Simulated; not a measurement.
# CoF3, r2SCAN: a self-consistent calculation at fixed positions

Program: an electronic-structure code (development build), plane waves with its own PAW datasets. The cell is a known structure type with other elements put in, at an estimated volume. It was generated, and needn't be a real material.

## Input

Lengths are in Å, energies in eV and positions fractional. Keys for the starting density, mixing and convergence are left out.

```yaml
crystal:
  lattice:
    - [3.75347302, 0.0, 0.0]
    - [0.0, 3.75347302, 0.0]
    - [0.0, 0.0, 3.75347302]
  symmetry: { detect: false, time_reversal: true }
  atoms:
    - { symbol: Co, position: [0.0, 0.0, 0.0], spin: 4.0 }
    - { symbol: F, position: [0.5, 0.0, 0.0] }
    - { symbol: F, position: [0.0, 0.5, 0.0] }
    - { symbol: F, position: [0.0, 0.0, 0.5] }
kpoints:
  mp_grid: { grid: [5, 5, 5], shift: [0.5, 0.5, 0.5] }
magnetization:
  spin_polarized: true
scf:
  occupations: { method: fermi_dirac }
hamiltonian:
  pseudopotentials: { kind: paw }
  xc: r2scan
basis:
  ecutwfc: 500
```

## Result

- Free energy: -7560.3563 eV per cell, -1890.0891 eV per atom (its zero depends on the PAW datasets)
- Energy extrapolated to zero smearing: -7560.3251 eV per cell
- Valence electrons: 38
- k-points at the start of the run: 63
- Spin: collinear
- Total spin moment of the cell: about 3.9 μB

Electrons near each atom are the smooth valence density's integral over a sphere (radii in Å: Co 1.39, F 0.96). The spheres may overlap, only waves up to 11 Å⁻¹ are summed, and the values aren't ionic charges. The spin moments are the program's own, from other spheres that don't overlap.

| Atom | Electrons | Spin moment, μB |
|---|---|---|
| Co 1 | 17.42 | 3.05 |
| F 2 | 6.76 | 0.20 |
| F 3 | 6.76 | 0.20 |
| F 4 | 6.77 | 0.18 |

Long-wave Fourier components of the smooth valence density, as the integral over the cell of the density times exp(-iG·r), in electrons:

| h k l | d, Å | Re | Im |
|---|---|---|---|
| 0 0 1 | 3.753 | 19.3 | 0.00 |
| 0 1 0 | 3.753 | 19.4 | 0.00 |
| 1 0 0 | 3.753 | 19.4 | 0.00 |
| 0 1 1 | 2.654 | 6.34 | 0.00 |
| 0 1 -1 | 2.654 | 6.34 | 0.00 |
| 1 0 1 | 2.654 | 6.34 | 0.00 |
| 1 0 -1 | 2.654 | 6.34 | 0.00 |
| 1 1 0 | 2.654 | 6.41 | 0.00 |
| 1 -1 0 | 2.654 | 6.29 | 0.00 |
| 1 1 1 | 2.167 | -2.88 | 0.00 |
| 1 1 -1 | 2.167 | -2.88 | 0.00 |
| 1 -1 1 | 2.167 | -2.93 | 0.00 |
| 1 -1 -1 | 2.167 | -2.93 | 0.00 |
| 0 0 2 | 1.877 | 20.1 | 0.00 |

This state isn't known to be the ground state.
